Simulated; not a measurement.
# H4I6O2Rb2, PBE: a self-consistent calculation at fixed positions

Program: an electronic-structure code (development build), plane waves with its own PAW datasets. The cell is a known structure type with other elements put in, at an estimated volume. It was generated, and needn't be a real material.

## Input

Lengths are in Å, energies in eV and positions fractional. Keys for the starting density, mixing and convergence are left out.

```yaml
crystal:
  lattice:
    - [4.670704, 0.0, 0.0]
    - [0.0, 10.137517, 0.0]
    - [0.31918, 0.0, 8.723996]
  atoms:
    - { symbol: H, position: [0.3846, 0.7924, 0.3711] }
    - { symbol: H, position: [0.8846, 0.2076, 0.8711] }
    - { symbol: H, position: [0.378, 0.6502, 0.3373] }
    - { symbol: H, position: [0.878, 0.3498, 0.8373] }
    - { symbol: I, position: [0.3887, 0.0316, 0.0] }
    - { symbol: I, position: [0.8887, 0.9684, 0.5] }
    - { symbol: O, position: [0.3961, 0.7334, 0.2915] }
    - { symbol: O, position: [0.8961, 0.2666, 0.7915] }
    - { symbol: I, position: [0.9272, 0.454, 0.4054] }
    - { symbol: I, position: [0.4272, 0.546, 0.9054] }
    - { symbol: Rb, position: [0.9055, 0.7635, 0.1218] }
    - { symbol: Rb, position: [0.4055, 0.2365, 0.6218] }
    - { symbol: I, position: [0.1639, 0.2438, 0.2021] }
    - { symbol: I, position: [0.6639, 0.7562, 0.7021] }
kpoints:
  mp_grid: { grid: [4, 2, 2], shift: [0.5, 0.5, 0.0] }
magnetization:
  spin_polarized: false
scf:
  occupations: { method: fermi_dirac, width: 0.0314 }
  lower_state_search: "off"
hamiltonian:
  pseudopotentials: { kind: paw }
  xc: pbe
basis:
  ecutwfc: 420
```

## Result

- Free energy: -52817.4778 eV per cell, -3772.6770 eV per atom (its zero depends on the PAW datasets)
- Energy extrapolated to zero smearing: -52817.4778 eV per cell
- Valence electrons: 136
- k-points at the start of the run: 4
- Spin: not polarised

Electrons near each atom are the smooth valence density's integral over a sphere (radii in Å: H 0.66, I 1.40, O 0.95, Rb 1.40). The spheres may overlap, only waves up to 11 Å⁻¹ are summed, and the values aren't ionic charges.

| Atom | Electrons |
|---|---|
| H 1 | 1.19 |
| H 2 | 1.19 |
| H 3 | 1.13 |
| H 4 | 1.13 |
| I 5 | 15.07 |
| I 6 | 15.07 |
| O 7 | 6.08 |
| O 8 | 6.08 |
| I 9 | 15.07 |
| I 10 | 15.07 |
| Rb 11 | 7.47 |
| Rb 12 | 7.47 |
| I 13 | 14.98 |
| I 14 | 14.98 |

Long-wave Fourier components of the smooth valence density, as its integral over the cell times exp(-iG·r), in electrons:

| h k l | d, Å | Re | Im |
|---|---|---|---|
| 0 1 0 | 10.137 | 1.53 | 0.00 |
| 0 1 1 | 6.613 | -9.98 | -1.84 |
| 0 1 -1 | 6.613 | 9.98 | -1.84 |
| 0 2 0 | 5.069 | -4.07 | 0.00 |
| 0 2 1 | 4.383 | 4.72 | -20.3 |
| 0 2 -1 | 4.383 | -4.72 | -20.3 |
| 0 0 2 | 4.362 | 4.85 | 5.36 |
| 1 1 0 | 4.240 | -20.3 | -16.1 |
| 1 -1 0 | 4.240 | 20.3 | 16.1 |
| 1 0 1 | 4.180 | -41.7 | -46.9 |
| 1 0 -1 | 4.054 | -6.76 | -2.58 |
| 0 1 2 | 4.007 | 16.0 | -24.4 |
| 0 1 -2 | 4.007 | 16.0 | 24.4 |
| 1 1 1 | 3.864 | -5.78 | 2.63 |

This state isn't known to be the ground state.
